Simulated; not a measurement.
# Ga2Sc2Ag2, r2SCAN: a self-consistent calculation at fixed positions

Program: an electronic-structure code (development build), plane waves with its own PAW datasets. The cell is a known structure type with other elements put in, at an estimated volume. It was generated, and needn't be a real material.

## Input

Lengths are in Å, energies in eV and positions fractional. Keys for the starting density, mixing and convergence are left out.

```yaml
crystal:
  lattice:
    - [4.347536, 0.0, 0.0]
    - [-2.173768, 3.765078, 0.0]
    - [0.0, 0.0, 6.783469]
  atoms:
    - { symbol: Ga, position: [0.3333, 0.6667, 0.279] }
    - { symbol: Ga, position: [0.6666, 0.3333, 0.779] }
    - { symbol: Sc, position: [0.0, 0.0, 0.0] }
    - { symbol: Sc, position: [0.0, 0.0, 0.5] }
    - { symbol: Ag, position: [0.3333, 0.6667, 0.685] }
    - { symbol: Ag, position: [0.6666, 0.3333, 0.185] }
kpoints:
  mp_grid: { grid: [5, 5, 3], shift: [0.0, 0.0, 0.0] }
magnetization:
  spin_polarized: false
scf:
  occupations: { method: fermi_dirac }
  lower_state_search: "off"
hamiltonian:
  pseudopotentials: { kind: paw }
  xc: r2scan
basis:
  ecutwfc: 500
```

## Result

- Free energy: -27072.1568 eV per cell, -4512.0261 eV per atom (its zero depends on the PAW datasets)
- Energy extrapolated to zero smearing: -27072.0913 eV per cell
- Valence electrons: 86
- k-points at the start of the run: 24
- Spin: not polarised

Electrons near each atom are the smooth valence density's integral over a sphere (radii in Å: Ga 1.40, Sc 1.40, Ag 1.40). The spheres may overlap, only waves up to 11 Å⁻¹ are summed, and the values aren't ionic charges.

| Atom | Electrons |
|---|---|
| Ga 1 | 12.24 |
| Ga 2 | 12.24 |
| Sc 3 | 9.43 |
| Sc 4 | 9.43 |
| Ag 5 | 18.37 |
| Ag 6 | 18.37 |

Long-wave Fourier components of the smooth valence density, as its integral over the cell times exp(-iG·r), in electrons:

| h k l | d, Å | Re | Im |
|---|---|---|---|
| 0 1 0 | 3.765 | -9.85 | 0.00 |
| 1 0 0 | 3.765 | -9.85 | -0.01 |
| 1 -1 0 | 3.765 | -9.85 | -0.01 |
| 0 0 2 | 3.392 | -23.1 | -13.1 |
| 0 1 1 | 3.292 | -5.07 | -12.3 |
| 0 1 -1 | 3.292 | 5.07 | -12.3 |
| 1 0 1 | 3.292 | 5.06 | 12.3 |
| 1 0 -1 | 3.292 | -5.07 | 12.3 |
| 1 -1 1 | 3.292 | -5.06 | -12.3 |
| 1 -1 -1 | 3.292 | 5.07 | -12.3 |
| 0 1 2 | 2.520 | 25.7 | 4.97 |
| 0 1 -2 | 2.520 | 25.7 | -4.97 |
| 1 0 2 | 2.520 | 25.7 | 4.98 |
| 1 0 -2 | 2.520 | 25.7 | -4.97 |

This state isn't known to be the ground state.
